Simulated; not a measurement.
# Sb3PdLu2, PBEsol: a self-consistent calculation at fixed positions

Program: an electronic-structure code (development build), plane waves with its own PAW datasets. The cell is a known structure type with other elements put in, at an estimated volume. It was generated, and needn't be a real material.

## Input

Lengths are in Å, energies in eV and positions fractional. Keys for the starting density, mixing and convergence are left out.

```yaml
crystal:
  lattice:
    - [3.951436, 0.0, 0.0]
    - [0.0, 3.951436, 0.0]
    - [0.0, 0.0, 8.660089]
  atoms:
    - { symbol: Sb, position: [0.5, 0.5, 0.0] }
    - { symbol: Pd, position: [0.0, 0.0, 0.0] }
    - { symbol: Lu, position: [0.0, 0.5, 0.734] }
    - { symbol: Lu, position: [0.5, 0.0, 0.266] }
    - { symbol: Sb, position: [0.0, 0.5, 0.382] }
    - { symbol: Sb, position: [0.5, 0.0, 0.618] }
kpoints:
  mp_grid: { grid: [5, 5, 2], shift: [0.0, 0.0, 0.5] }
magnetization:
  spin_polarized: false
scf:
  occupations: { method: fermi_dirac }
  lower_state_search: "off"
hamiltonian:
  pseudopotentials: { kind: paw }
  xc: pbesol
basis:
  ecutwfc: 420
```

## Result

- Free energy: -55357.5507 eV per cell, -9226.2585 eV per atom (its zero depends on the PAW datasets)
- Energy extrapolated to zero smearing: -55357.4687 eV per cell
- Valence electrons: 113
- k-points at the start of the run: 6
- Spin: not polarised

Electrons near each atom are the smooth valence density's integral over a sphere (radii in Å: Sb 1.40, Pd 1.40, Lu 1.40). The spheres may overlap, only waves up to 11 Å⁻¹ are summed, and the values aren't ionic charges.

| Atom | Electrons |
|---|---|
| Sb 1 | 13.26 |
| Pd 2 | 17.33 |
| Lu 3 | 23.02 |
| Lu 4 | 23.02 |
| Sb 5 | 13.24 |
| Sb 6 | 13.24 |

Long-wave Fourier components of the smooth valence density, as its integral over the cell times exp(-iG·r), in electrons:

| h k l | d, Å | Re | Im |
|---|---|---|---|
| 0 0 1 | 8.660 | 5.61 | 0.00 |
| 0 0 2 | 4.330 | -12.2 | 0.00 |
| 0 1 0 | 3.951 | 3.08 | 0.00 |
| 1 0 0 | 3.951 | 3.08 | 0.00 |
| 0 1 1 | 3.595 | 3.01 | -23.8 |
| 0 1 -1 | 3.595 | 3.01 | 23.8 |
| 1 0 1 | 3.595 | 3.01 | 23.8 |
| 1 0 -1 | 3.595 | 3.01 | -23.8 |
| 0 1 2 | 2.919 | 2.73 | -10.5 |
| 0 1 -2 | 2.919 | 2.73 | 10.5 |
| 1 0 2 | 2.919 | 2.73 | 10.5 |
| 1 0 -2 | 2.919 | 2.73 | -10.5 |
| 0 0 3 | 2.887 | 40.3 | 0.00 |
| 1 1 0 | 2.794 | -30.1 | 0.00 |

This state isn't known to be the ground state.
